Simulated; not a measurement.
# MnI, ωPBEh: a self-consistent calculation at fixed positions

Program: an electronic-structure code (development build), plane waves with its own PAW datasets. The cell is a known structure type with other elements put in, at an estimated volume. It was generated, and needn't be a real material.

## Input

Lengths are in Å, energies in eV and positions fractional. Keys for the starting density, mixing and convergence are left out.

```yaml
crystal:
  lattice:
    - [0.0, 3.07514966, 3.07514966]
    - [3.07514966, 0.0, 3.07514966]
    - [3.07514966, 3.07514966, 0.0]
  atoms:
    - { symbol: Mn, position: [0.0, 0.0, 0.0], spin: 4.5 }
    - { symbol: I, position: [0.5, 0.5, 0.5] }
kpoints:
  mp_grid: { grid: [3, 3, 3], shift: [0, 0, 0] }
magnetization:
  spin_polarized: true
scf:
  occupations: { method: fermi_dirac }
hamiltonian:
  pseudopotentials: { kind: paw }
  xc: wpbeh
basis:
  ecutwfc: 420
```

## Result

The hybrid ran on the mesh above. Its free energy and density were then corrected to a 5×5×5 mesh, by adding the change that a PBE run showed between the two meshes.

- Free energy: -11412.5770 eV per cell, -5706.2885 eV per atom (its zero depends on the PAW datasets)
- Valence electrons: 32
- k-points at the start of the run: 4
- Spin: collinear
- Total spin moment of the cell: about 5.2 μB

Electrons near each atom are the smooth valence density's integral over a sphere (radii in Å: Mn 1.40, I 1.40). The spheres may overlap, only waves up to 11 Å⁻¹ are summed, and the values aren't ionic charges. The spin moments are the program's own, from other spheres that don't overlap.

| Atom | Electrons | Spin moment, μB |
|---|---|---|
| Mn 1 | 13.72 | 4.94 |
| I 2 | 15.10 | 0.10 |

Long-wave Fourier components of the smooth valence density, as its integral over the cell times exp(-iG·r), in electrons:

| h k l | d, Å | Re | Im |
|---|---|---|---|
| 0 0 1 | 3.551 | -0.25 | 0.00 |
| 0 1 0 | 3.551 | -0.25 | 0.00 |
| 1 0 0 | 3.551 | -0.25 | 0.00 |
| 1 1 1 | 3.551 | -0.25 | 0.00 |
| 0 1 1 | 3.075 | 20.7 | 0.00 |
| 1 0 1 | 3.075 | 20.7 | 0.00 |
| 1 1 0 | 3.075 | 20.7 | 0.00 |
| 0 1 -1 | 2.175 | 15.4 | 0.00 |
| 1 0 -1 | 2.175 | 15.4 | 0.00 |
| 1 1 2 | 2.175 | 15.4 | 0.00 |
| 1 2 1 | 2.175 | 15.4 | 0.00 |
| 1 -1 0 | 2.175 | 15.4 | 0.00 |
| 2 1 1 | 2.175 | 15.4 | 0.00 |
| 0 1 2 | 1.854 | 1.22 | 0.00 |

This state isn't known to be the ground state.
